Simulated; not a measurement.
# Co3Gd3Pt3, r2SCAN: a self-consistent calculation at fixed positions

Program: an electronic-structure code (development build), plane waves with its own PAW datasets. The cell is a known structure type with other elements put in, at an estimated volume. It was generated, and needn't be a real material.

## Input

Lengths are in Å, energies in eV and positions fractional. Keys for the starting density, mixing and convergence are left out.

```yaml
crystal:
  lattice:
    - [7.27057133, 0.0, 0.0]
    - [-3.63528617, 6.29650196, 0.0]
    - [0.0, 0.0, 4.02955148]
  atoms:
    - { symbol: Co, position: [0.7553, 0.0, 0.5] }
    - { symbol: Co, position: [0.2447, 0.2447, 0.5] }
    - { symbol: Co, position: [0.0, 0.7553, 0.5] }
    - { symbol: Gd, position: [0.41136, 0.0, 0.0] }
    - { symbol: Gd, position: [0.58864, 0.58864, 0.0] }
    - { symbol: Gd, position: [0.0, 0.41136, 0.0] }
    - { symbol: Pt, position: [0.0, 0.0, 0.0] }
    - { symbol: Pt, position: [0.3333, 0.6667, 0.5] }
    - { symbol: Pt, position: [0.6667, 0.3333, 0.5] }
kpoints:
  mp_grid: { grid: [3, 3, 5], shift: [0.0, 0.0, 0.5] }
magnetization:
  spin_polarized: false
scf:
  occupations: { method: fermi_dirac, width: 0.0579 }
  lower_state_search: standard
hamiltonian:
  pseudopotentials: { kind: paw }
  xc: r2scan
basis:
  ecutwfc: 500
```

## Result

- Free energy: -81021.4045 eV per cell, -9002.3783 eV per atom (its zero depends on the PAW datasets)
- Energy extrapolated to zero smearing: -81021.2430 eV per cell
- Valence electrons: 159
- k-points at the start of the run: 23 (the crystal's symmetry wasn't imposed)
- Spin: not polarised

Electrons near each atom are the smooth valence density's integral over a sphere (radii in Å: Co 1.39, Gd 1.40, Pt 1.40). The spheres may overlap, only waves up to 11 Å⁻¹ are summed, and the values aren't ionic charges.

| Atom | Electrons |
|---|---|
| Co 1 | 16.30 |
| Co 2 | 16.30 |
| Co 3 | 16.30 |
| Gd 4 | 15.85 |
| Gd 5 | 15.85 |
| Gd 6 | 15.85 |
| Pt 7 | 16.97 |
| Pt 8 | 17.06 |
| Pt 9 | 17.06 |

Long-wave Fourier components of the smooth valence density, as its integral over the cell times exp(-iG·r), in electrons:

| h k l | d, Å | Re | Im |
|---|---|---|---|
| 0 1 0 | 6.296 | 6.01 | 0.00 |
| 1 -1 0 | 6.296 | 5.99 | 0.00 |
| 1 0 0 | 6.296 | 6.01 | 0.00 |
| 0 0 1 | 4.030 | -17.7 | 0.00 |
| 1 -2 0 | 3.635 | 10.0 | 2.79 |
| 1 1 0 | 3.635 | 10.0 | 2.79 |
| 2 -1 0 | 3.635 | 10.0 | -2.79 |
| 0 1 1 | 3.394 | 1.93 | 0.01 |
| 0 1 -1 | 3.394 | 1.93 | 0.00 |
| 1 -1 1 | 3.394 | 1.94 | 0.00 |
| 1 -1 -1 | 3.394 | 1.94 | 0.00 |
| 1 0 1 | 3.394 | 1.93 | 0.00 |
| 1 0 -1 | 3.394 | 1.93 | -0.01 |
| 0 2 0 | 3.148 | 7.72 | 0.01 |

This state isn't known to be the ground state.
